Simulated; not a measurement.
# BaAlGeH, r2SCAN: a self-consistent calculation at fixed positions

Program: an electronic-structure code (development build), plane waves with its own PAW datasets. The cell matches entry 4302558 of the Crystallography Open Database, at 1.022 times its volume per atom.

## Input

Lengths are in Å, energies in eV and positions fractional. Keys for the starting density, mixing and convergence are left out.

```yaml
crystal:
  lattice:
    - [4.37625168, 0.0, 0.0]
    - [-2.18812584, 3.7899433, 0.0]
    - [0.0, 0.0, 5.2537703]
  atoms:
    - { symbol: Ba, position: [0.0, 0.0, 0.0] }
    - { symbol: Al, position: [0.66667, 0.33333, 0.5395] }
    - { symbol: Ge, position: [0.33333, 0.66667, 0.4551] }
    - { symbol: H, position: [0.66667, 0.33333, 0.8703] }
kpoints:
  mp_grid: { grid: [5, 5, 4], shift: [0.0, 0.0, 0.5] }
magnetization:
  spin_polarized: false
scf:
  occupations: { method: fermi_dirac }
  lower_state_search: "off"
hamiltonian:
  pseudopotentials: { kind: paw }
  xc: r2scan
basis:
  ecutwfc: 500
```

## Result

- Free energy: -10826.2594 eV per cell, -2706.5649 eV per atom (its zero depends on the PAW datasets)
- Energy extrapolated to zero smearing: -10826.2591 eV per cell
- Valence electrons: 28
- k-points at the start of the run: 14
- Spin: not polarised

Electrons near each atom are the smooth valence density's integral over a sphere (radii in Å: Ba 1.40, Al 1.40, Ge 1.40, H 0.66). The spheres may overlap, only waves up to 11 Å⁻¹ are summed, and the values aren't ionic charges.

| Atom | Electrons |
|---|---|
| Ba 1 | 7.36 |
| Al 2 | 2.16 |
| Ge 3 | 13.07 |
| H 4 | 0.70 |

Long-wave Fourier components of the smooth valence density, as its integral over the cell times exp(-iG·r), in electrons:

| h k l | d, Å | Re | Im |
|---|---|---|---|
| 0 0 1 | 5.254 | -6.16 | -2.32 |
| 0 1 0 | 3.790 | -1.62 | 7.94 |
| 1 0 0 | 3.790 | -1.62 | -7.94 |
| 1 -1 0 | 3.790 | -1.62 | 7.94 |
| 0 1 1 | 3.074 | 11.3 | -7.20 |
| 0 1 -1 | 3.074 | 5.28 | -9.24 |
| 1 0 1 | 3.074 | 5.28 | 9.24 |
| 1 0 -1 | 3.074 | 11.3 | 7.20 |
| 1 -1 1 | 3.074 | 11.3 | -7.20 |
| 1 -1 -1 | 3.074 | 5.28 | -9.24 |
| 0 0 2 | 2.627 | 10.2 | 5.35 |
| 1 1 0 | 2.188 | 9.69 | 0.00 |
| 1 -2 0 | 2.188 | 9.69 | 0.00 |
| 2 -1 0 | 2.188 | 9.69 | 0.00 |

This state isn't known to be the ground state.
